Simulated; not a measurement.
# Nb6Pb2, a composed functional: a self-consistent calculation at fixed positions

Program: an electronic-structure code (development build), plane waves with its own PAW datasets. The cell is a known structure type with other elements put in, at an estimated volume. It was generated, and needn't be a real material.

## Input

Lengths are in Å, energies in eV and positions fractional. Keys for the starting density, mixing and convergence are left out.

```yaml
crystal:
  lattice:
    - [5.383357, 0.0, 0.0]
    - [0.0, 5.383357, 0.0]
    - [0.0, 0.0, 5.383357]
  atoms:
    - { symbol: Nb, position: [0.25, 0.0, 0.5] }
    - { symbol: Nb, position: [0.5, 0.75, 0.0] }
    - { symbol: Nb, position: [0.75, 0.0, 0.5] }
    - { symbol: Nb, position: [0.5, 0.25, 0.0] }
    - { symbol: Nb, position: [0.0, 0.5, 0.75] }
    - { symbol: Nb, position: [0.0, 0.5, 0.25] }
    - { symbol: Pb, position: [0.0, 0.0, 0.0] }
    - { symbol: Pb, position: [0.5, 0.5, 0.5] }
kpoints:
  mp_grid: { grid: [2, 2, 2], shift: [0, 0, 0] }
magnetization:
  spin_polarized: false
scf:
  occupations: { method: gaussian, width: 0.029 }
hamiltonian:
  pseudopotentials: { kind: paw }
  xc: { exchange: pbe, correlation: pbe, exx: { coeff: 0.076 } }
basis:
  ecutwfc: 420
```

## Result

The hybrid ran on the mesh above. Its free energy and density were then corrected to a 4×4×4 mesh, by adding the change that a PBE run showed between the two meshes.

- Free energy: -51129.0726 eV per cell, -6391.1341 eV per atom (its zero depends on the PAW datasets)
- Valence electrons: 106
- k-points at the start of the run: 4
- Spin: not polarised

Electrons near each atom are the smooth valence density's integral over a sphere (radii in Å: Nb 1.40, Pb 1.40). The spheres may overlap, only waves up to 11 Å⁻¹ are summed, and the values aren't ionic charges.

| Atom | Electrons |
|---|---|
| Nb 1 | 11.34 |
| Nb 2 | 11.34 |
| Nb 3 | 11.34 |
| Nb 4 | 11.34 |
| Nb 5 | 11.34 |
| Nb 6 | 11.34 |
| Pb 7 | 12.36 |
| Pb 8 | 12.36 |

Long-wave Fourier components of the smooth valence density, as its integral over the cell times exp(-iG·r), in electrons:

| h k l | d, Å | Re | Im |
|---|---|---|---|
| 0 1 1 | 3.807 | 1.48 | 0.00 |
| 0 1 -1 | 3.807 | 1.48 | 0.00 |
| 1 0 1 | 3.807 | 1.48 | 0.00 |
| 1 0 -1 | 3.807 | 1.48 | 0.00 |
| 1 1 0 | 3.807 | 1.48 | 0.00 |
| 1 -1 0 | 3.807 | 1.48 | 0.00 |
| 0 0 2 | 2.692 | 25.1 | 0.00 |
| 0 2 0 | 2.692 | 25.1 | 0.00 |
| 2 0 0 | 2.692 | 25.1 | 0.00 |
| 0 1 2 | 2.408 | 20.1 | 0.00 |
| 0 1 -2 | 2.408 | 20.1 | 0.00 |
| 0 2 1 | 2.408 | -20.1 | 0.00 |
| 0 2 -1 | 2.408 | -20.1 | 0.00 |
| 1 0 2 | 2.408 | -20.1 | 0.00 |

This state isn't known to be the ground state.
